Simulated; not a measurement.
# SeLi2, B3LYP: a self-consistent calculation at fixed positions

Program: an electronic-structure code (development build), plane waves with its own PAW datasets. The cell matches entry 1011373 of the Crystallography Open Database, at 1.025 times its volume per atom.

## Input

Lengths are in Å, energies in eV and positions fractional. Keys for the starting density, mixing and convergence are left out.

```yaml
crystal:
  lattice:
    - [0.0, 3.027572, 3.027572]
    - [3.027572, 0.0, 3.027572]
    - [3.027572, 3.027572, 0.0]
  atoms:
    - { symbol: Se, position: [0.0, 0.0, 0.0] }
    - { symbol: Li, position: [0.25, 0.25, 0.25] }
    - { symbol: Li, position: [0.75, 0.75, 0.75] }
kpoints:
  mp_grid: { grid: [3, 3, 3], shift: [0, 0, 0] }
magnetization:
  spin_polarized: false
scf:
  occupations: { method: fermi_dirac }
hamiltonian:
  pseudopotentials: { kind: paw }
  xc: b3lyp
basis:
  ecutwfc: 420
```

## Result

The hybrid ran on the mesh above. Its free energy and density were then corrected to a 5×5×5 mesh, by adding the change that a BLYP run showed between the two meshes.

- Free energy: -5894.2367 eV per cell, -1964.7456 eV per atom (its zero depends on the PAW datasets)
- Valence electrons: 22
- k-points at the start of the run: 4
- Spin: not polarised

Electrons near each atom are the smooth valence density's integral over a sphere (radii in Å: Se 1.40, Li 1.40). The spheres may overlap, only waves up to 11 Å⁻¹ are summed, and the values aren't ionic charges.

| Atom | Electrons |
|---|---|
| Se 1 | 15.17 |
| Li 2 | 2.73 |
| Li 3 | 2.73 |

Long-wave Fourier components of the smooth valence density, as its integral over the cell times exp(-iG·r), in electrons:

| h k l | d, Å | Re | Im |
|---|---|---|---|
| 0 0 1 | 3.496 | 12.1 | 0.00 |
| 0 1 0 | 3.496 | 12.1 | 0.00 |
| 1 0 0 | 3.496 | 12.1 | 0.00 |
| 1 1 1 | 3.496 | 12.1 | 0.00 |
| 0 1 1 | 3.028 | 7.33 | 0.00 |
| 1 0 1 | 3.028 | 7.33 | 0.00 |
| 1 1 0 | 3.028 | 7.33 | 0.00 |
| 0 1 -1 | 2.141 | 11.4 | 0.00 |
| 1 0 -1 | 2.141 | 11.4 | 0.00 |
| 1 1 2 | 2.141 | 11.4 | 0.00 |
| 1 2 1 | 2.141 | 11.4 | 0.00 |
| 1 -1 0 | 2.141 | 11.4 | 0.00 |
| 2 1 1 | 2.141 | 11.4 | 0.00 |
| 0 1 2 | 1.826 | 6.99 | 0.00 |

This state isn't known to be the ground state.
